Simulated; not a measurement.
# Rh3Be, PBE: a self-consistent calculation at fixed positions

Program: an electronic-structure code (development build), plane waves with its own PAW datasets. The cell is a known structure type with other elements put in, then strained and with its atoms displaced. It was generated, and needn't be a real material.

## Input

Lengths are in Å, energies in eV and positions fractional. Keys for the starting density, mixing and convergence are left out.

```yaml
crystal:
  lattice:
    - [3.699522, -0.002634, -0.031657]
    - [-0.002634, 3.665561, -0.070551]
    - [-0.031657, -0.070551, 3.79699]
  atoms:
    - { symbol: Rh, position: [0.905568, 0.462764, 0.550702] }
    - { symbol: Rh, position: [0.433863, 0.845162, 0.518477] }
    - { symbol: Rh, position: [0.439816, 0.484953, 0.981186] }
    - { symbol: Be, position: [0.053442, 0.018063, 0.129659] }
kpoints:
  mp_grid: { grid: [5, 5, 5], shift: [0.0, 0.5, 0.0] }
magnetization:
  spin_polarized: false
scf:
  occupations: { method: fermi_dirac }
  lower_state_search: "off"
hamiltonian:
  pseudopotentials: { kind: paw }
  xc: pbe
basis:
  ecutwfc: 420
```

## Result

- Free energy: -19299.2016 eV per cell, -4824.8004 eV per atom (its zero depends on the PAW datasets)
- Energy extrapolated to zero smearing: -19299.1322 eV per cell
- Valence electrons: 53
- k-points at the start of the run: 63
- Spin: not polarised

Electrons near each atom are the smooth valence density's integral over a sphere (radii in Å: Rh 1.40, Be 1.31). The spheres may overlap, only waves up to 11 Å⁻¹ are summed, and the values aren't ionic charges.

| Atom | Electrons |
|---|---|
| Rh 1 | 16.77 |
| Rh 2 | 17.00 |
| Rh 3 | 16.80 |
| Be 4 | 2.25 |

Long-wave Fourier components of the smooth valence density, as its integral over the cell times exp(-iG·r), in electrons:

| h k l | d, Å | Re | Im |
|---|---|---|---|
| 0 0 1 | 3.795 | -11.3 | 6.16 |
| 1 0 0 | 3.699 | -11.7 | -3.00 |
| 0 1 0 | 3.664 | -16.4 | 6.04 |
| 0 1 -1 | 2.687 | -5.63 | -3.00 |
| 1 0 -1 | 2.671 | -6.56 | -5.04 |
| 1 0 1 | 2.627 | -8.31 | -4.67 |
| 1 -1 0 | 2.606 | -7.42 | 4.19 |
| 1 1 0 | 2.601 | 0.62 | -12.0 |
| 0 1 1 | 2.587 | -5.74 | -10.1 |
| 1 1 -1 | 2.185 | 10.8 | 17.1 |
| 1 -1 1 | 2.163 | 20.1 | -1.51 |
| 1 -1 -1 | 2.133 | 19.6 | 2.73 |
| 1 1 1 | 2.107 | 14.3 | 14.3 |
| 0 0 2 | 1.897 | 16.7 | -3.54 |

This state isn't known to be the ground state.
